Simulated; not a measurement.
# RuLiS2, a composed functional: a self-consistent calculation at fixed positions

Program: an electronic-structure code (development build), plane waves with its own PAW datasets. The cell is a known structure type with other elements put in, then strained and with its atoms displaced. It was generated, and needn't be a real material.

## Input

Lengths are in Å, energies in eV and positions fractional. Keys for the starting density, mixing and convergence are left out.

```yaml
crystal:
  lattice:
    - [3.561007, -0.01798, 0.010805]
    - [-1.796075, 3.093295, -0.021297]
    - [-1.76864, 1.008123, 5.606463]
  atoms:
    - { symbol: Ru, position: [0.002261, 0.98658, 0.012844] }
    - { symbol: Li, position: [0.511937, 0.517439, 0.469556] }
    - { symbol: S, position: [0.260274, 0.752861, 0.770864] }
    - { symbol: S, position: [0.775877, 0.264265, 0.236024] }
kpoints:
  mp_grid: { grid: [6, 6, 3], shift: [0.5, 0.0, 0.0] }
magnetization:
  spin_polarized: false
scf:
  occupations: { method: fermi_dirac }
  lower_state_search: "off"
hamiltonian:
  pseudopotentials: { kind: paw }
  xc: { exchange: r2scan, correlation: pbe }
basis:
  ecutwfc: 500
```

## Result

- Free energy: -7910.1507 eV per cell, -1977.5377 eV per atom (its zero depends on the PAW datasets)
- Energy extrapolated to zero smearing: -7910.0887 eV per cell
- Valence electrons: 31
- k-points at the start of the run: 54
- Spin: not polarised

Electrons near each atom are the smooth valence density's integral over a sphere (radii in Å: Ru 1.40, Li 1.40, S 1.32). The spheres may overlap, only waves up to 11 Å⁻¹ are summed, and the values aren't ionic charges.

| Atom | Electrons |
|---|---|
| Ru 1 | 15.18 |
| Li 2 | 2.81 |
| S 3 | 5.45 |
| S 4 | 5.58 |

Long-wave Fourier components of the smooth valence density, as its integral over the cell times exp(-iG·r), in electrons:

| h k l | d, Å | Re | Im |
|---|---|---|---|
| 0 0 1 | 5.617 | 12.2 | -1.58 |
| 1 -1 -1 | 3.041 | 7.30 | 0.14 |
| 0 1 0 | 3.039 | 7.72 | 1.03 |
| 1 0 0 | 3.021 | 8.16 | -0.03 |
| 1 -1 0 | 2.917 | 6.10 | -0.56 |
| 0 1 1 | 2.887 | 6.16 | 0.57 |
| 1 0 -1 | 2.885 | 6.14 | 0.61 |
| 0 0 2 | 2.808 | 6.06 | -0.59 |
| 0 1 -1 | 2.501 | 12.9 | 0.72 |
| 1 -1 -2 | 2.483 | 12.7 | -0.12 |
| 1 0 1 | 2.481 | 12.9 | -1.00 |
| 1 -1 1 | 2.292 | 5.24 | -1.62 |
| 1 0 -2 | 2.270 | 4.84 | 1.80 |
| 0 1 2 | 2.264 | 5.01 | -0.92 |

This state isn't known to be the ground state.
